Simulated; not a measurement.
# KBr2In8, PBE: a self-consistent calculation at fixed positions

Program: an electronic-structure code (development build), plane waves with its own PAW datasets. The cell is a crystal's, with a point defect. It was generated, and needn't be a real material.

## Input

Lengths are in Å, energies in eV and positions fractional. Keys for the starting density, mixing and convergence are left out.

```yaml
crystal:
  lattice:
    - [4.386266, 7.607661, 0.265501]
    - [-4.581479, 7.720367, 0.158577]
    - [0.051524, 0.117983, 4.375838]
  atoms:
    - { symbol: K, position: [0.994342, 0.009037, 0.927835] }
    - { symbol: Br, position: [0.33318, 0.335413, 0.97301] }
    - { symbol: Br, position: [0.691625, 0.651059, 0.957466] }
    - { symbol: In, position: [0.225396, 0.182845, 0.459337] }
    - { symbol: In, position: [0.613067, 0.168775, 0.525679] }
    - { symbol: In, position: [0.829981, 0.749615, 0.505462] }
    - { symbol: In, position: [0.219635, 0.573604, 0.500023] }
    - { symbol: In, position: [0.451129, 0.766257, 0.448258] }
    - { symbol: In, position: [0.981211, 0.510957, 0.017235] }
    - { symbol: In, position: [0.507087, 0.476817, 0.002788] }
    - { symbol: In, position: [0.49855, 0.003771, 0.982536] }
kpoints:
  mp_grid: { grid: [3, 3, 4], shift: [0.0, 0.5, 0.5] }
magnetization:
  spin_polarized: false
scf:
  occupations: { method: fermi_dirac }
  lower_state_search: "off"
hamiltonian:
  pseudopotentials: { kind: paw }
  xc: pbe
basis:
  ecutwfc: 420
```

## Result

- Free energy: -51880.4604 eV per cell, -4716.4055 eV per atom (its zero depends on the PAW datasets)
- Energy extrapolated to zero smearing: -51880.3818 eV per cell
- Valence electrons: 127
- k-points at the start of the run: 18
- Spin: not polarised

Electrons near each atom are the smooth valence density's integral over a sphere (radii in Å: K 1.40, Br 1.40, In 1.40). The spheres may overlap, only waves up to 11 Å⁻¹ are summed, and the values aren't ionic charges.

| Atom | Electrons |
|---|---|
| K 1 | 7.82 |
| Br 2 | 6.46 |
| Br 3 | 6.53 |
| In 4 | 11.44 |
| In 5 | 11.45 |
| In 6 | 11.56 |
| In 7 | 11.48 |
| In 8 | 11.46 |
| In 9 | 11.78 |
| In 10 | 11.60 |
| In 11 | 11.60 |

Long-wave Fourier components of the smooth valence density, as its integral over the cell times exp(-iG·r), in electrons:

| h k l | d, Å | Re | Im |
|---|---|---|---|
| 0 1 0 | 7.825 | -9.10 | 5.82 |
| 1 1 0 | 7.654 | -22.5 | 11.4 |
| 1 0 0 | 7.648 | -19.5 | -6.27 |
| 1 2 0 | 4.485 | 5.62 | -9.33 |
| 1 -1 0 | 4.482 | 4.54 | 1.64 |
| 2 1 0 | 4.385 | -11.9 | 0.63 |
| 0 0 1 | 4.370 | -4.04 | 0.98 |
| 0 2 0 | 3.913 | 6.37 | -20.2 |
| 1 1 1 | 3.888 | -3.63 | -5.03 |
| 1 0 1 | 3.876 | -4.23 | 9.76 |
| 2 2 0 | 3.827 | 13.5 | 7.72 |
| 0 1 1 | 3.826 | -6.76 | -3.97 |
| 2 0 0 | 3.824 | 14.8 | 0.41 |
| 0 1 -1 | 3.805 | -10.1 | -10.6 |

This state isn't known to be the ground state.
